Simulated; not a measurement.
# B3LiCa4N6, PBE: a self-consistent calculation at fixed positions

Program: an electronic-structure code (development build), plane waves with its own PAW datasets. The cell is strained, with displaced atoms. It was generated, and needn't be a real material.

## Input

Lengths are in Å, energies in eV and positions fractional. Keys for the starting density, mixing and convergence are left out.

```yaml
crystal:
  lattice:
    - [-3.421094, 3.527775, 3.511395]
    - [3.388377, -3.482463, 3.433367]
    - [3.50768, 3.56905, -3.466083]
  atoms:
    - { symbol: B, position: [0.993365, 0.499271, 0.512311] }
    - { symbol: B, position: [0.530172, 0.013855, 0.492116] }
    - { symbol: B, position: [0.476677, 0.497114, 0.999772] }
    - { symbol: Li, position: [0.010399, 0.007075, 0.020177] }
    - { symbol: Ca, position: [0.499374, 0.513449, 0.503094] }
    - { symbol: Ca, position: [0.488666, 0.015252, 0.012127] }
    - { symbol: Ca, position: [0.978785, 0.989188, 0.473189] }
    - { symbol: Ca, position: [0.992414, 0.505293, 0.997285] }
    - { symbol: "N", position: [0.031986, 0.333298, 0.324916] }
    - { symbol: "N", position: [0.324898, 0.02136, 0.305002] }
    - { symbol: "N", position: [0.002769, 0.681374, 0.697548] }
    - { symbol: "N", position: [0.672859, 0.983675, 0.672646] }
    - { symbol: "N", position: [0.310665, 0.303662, 0.005194] }
    - { symbol: "N", position: [0.684652, 0.672968, 0.003584] }
kpoints:
  mp_grid: { grid: [4, 4, 4], shift: [0.0, 0.5, 0.0] }
magnetization:
  spin_polarized: false
scf:
  occupations: { method: fermi_dirac }
  lower_state_search: "off"
hamiltonian:
  pseudopotentials: { kind: paw }
  xc: pbe
basis:
  ecutwfc: 420
```

## Result

- Free energy: -10258.3634 eV per cell, -732.7402 eV per atom (its zero depends on the PAW datasets)
- Energy extrapolated to zero smearing: -10258.3634 eV per cell
- Valence electrons: 82
- k-points at the start of the run: 32
- Spin: not polarised

Electrons near each atom are the smooth valence density's integral over a sphere (radii in Å: B 1.15, Li 1.40, Ca 1.40, N 1.02). The spheres may overlap, only waves up to 11 Å⁻¹ are summed, and the values aren't ionic charges.

| Atom | Electrons |
|---|---|
| B 1 | 4.79 |
| B 2 | 4.46 |
| B 3 | 4.77 |
| Li 4 | 3.37 |
| Ca 5 | 8.66 |
| Ca 6 | 8.65 |
| Ca 7 | 8.57 |
| Ca 8 | 8.60 |
| N 9 | 5.10 |
| N 10 | 5.06 |
| N 11 | 5.27 |
| N 12 | 5.21 |
| N 13 | 5.23 |
| N 14 | 5.15 |

Long-wave Fourier components of the smooth valence density, as its integral over the cell times exp(-iG·r), in electrons:

| h k l | d, Å | Re | Im |
|---|---|---|---|
| 0 0 1 | 5.007 | 2.31 | -2.13 |
| 1 0 0 | 4.995 | 1.61 | -0.25 |
| 0 1 -1 | 4.931 | 3.25 | 1.24 |
| 1 0 -1 | 4.916 | 3.24 | -1.97 |
| 1 -1 0 | 4.884 | 2.89 | -0.74 |
| 0 1 0 | 4.869 | 1.48 | 0.12 |
| 1 -1 1 | 3.547 | -8.32 | -5.68 |
| 1 1 -1 | 3.472 | -8.63 | -2.06 |
| 1 -1 -1 | 3.447 | -8.17 | -2.27 |
| 1 0 1 | 2.904 | -9.48 | -1.67 |
| 0 1 -2 | 2.888 | -9.69 | -0.33 |
| 2 -1 0 | 2.865 | -8.73 | 0.58 |
| 1 0 -2 | 2.858 | -9.52 | -1.79 |
| 1 1 0 | 2.856 | -11.7 | 1.22 |

This state isn't known to be the ground state.
